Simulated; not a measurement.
# Mn2Se2, PBE: a self-consistent calculation at fixed positions

Program: an electronic-structure code (development build), plane waves with its own PAW datasets. The cell is a known structure type with other elements put in, at an estimated volume, with no exact symmetry. It was generated, and needn't be a real material.

## Input

Lengths are in Å, energies in eV and positions fractional. Keys for the starting density, mixing and convergence are left out.

```yaml
crystal:
  lattice:
    - [2.064872, 3.540037, -0.027161]
    - [-2.097484, 3.558865, -0.030613]
    - [0.00563, -0.054406, 6.746317]
  atoms:
    - { symbol: Mn, position: [0.322446, 0.338703, 0.006625], spin: 2.97, spin_axis: [0.0, 0.0, 1.0] }
    - { symbol: Mn, position: [0.681751, 0.675501, 0.517771], spin: 2.97, spin_axis: [0.86603, 0.0, -0.5] }
    - { symbol: Se, position: [0.366022, 0.295437, 0.413669] }
    - { symbol: Se, position: [0.6589, 0.682955, 0.897541] }
kpoints:
  mp_grid: { grid: [5, 5, 3], shift: [0.5, 0.5, 0.0] }
magnetization:
  noncollinear: true
  spin_orbit: false
scf:
  occupations: { method: fermi_dirac }
hamiltonian:
  pseudopotentials: { kind: paw }
  xc: pbe
basis:
  ecutwfc: 420
```

## Result

The moments were held by a constraint that the input above leaves out: spin_locking {"lock_directions": true}.

- Free energy: -18737.1747 eV per cell, -4684.2937 eV per atom (its zero depends on the PAW datasets)
- Energy extrapolated to zero smearing: -18737.1672 eV per cell
- Valence electrons: 62
- k-points at the start of the run: 38
- Spin: spinor wavefunctions
- Total spin moment of the cell: about (4.2, 0.0, 2.4) μB

Electrons near each atom are the smooth valence density's integral over a sphere (radii in Å: Mn 1.40, Se 1.40). The spheres may overlap, only waves up to 11 Å⁻¹ are summed, and the values aren't ionic charges. The spin moments are the program's own, under a smooth weight round each atom that overlaps its neighbours', so an atom can show some of a neighbour's spin and they needn't add up to the total.

| Atom | Electrons | Spin moment (x, y, z), μB |
|---|---|---|
| Mn 1 | 14.02 | 0.01, 0.00, 4.00 |
| Mn 2 | 14.13 | 3.43, 0.00, -1.97 |
| Se 3 | 15.19 | 0.12, 0.00, -0.04 |
| Se 4 | 15.21 | 0.04, 0.00, 0.11 |

Long-wave Fourier components of the smooth valence density, as its integral over the cell times exp(-iG·r), in electrons:

| h k l | d, Å | Re | Im |
|---|---|---|---|
| 0 0 1 | 6.746 | -0.78 | 2.19 |
| 0 1 0 | 3.605 | -19.5 | -0.07 |
| 1 0 0 | 3.576 | -24.3 | 1.29 |
| 1 1 0 | 3.549 | -25.9 | 0.88 |
| 0 0 2 | 3.373 | 30.4 | 18.3 |
| 0 1 -1 | 3.192 | 11.4 | 0.55 |
| 1 0 -1 | 3.169 | 12.8 | -4.24 |
| 0 1 1 | 3.167 | -15.1 | -2.35 |
| 1 1 -1 | 3.162 | -10.8 | 2.61 |
| 1 0 1 | 3.151 | -10.2 | -4.41 |
| 1 1 1 | 3.120 | 13.0 | 0.37 |
| 0 1 -2 | 2.475 | -12.0 | 3.14 |
| 1 1 -2 | 2.465 | -13.7 | 9.97 |
| 1 0 -2 | 2.462 | -11.8 | 8.11 |
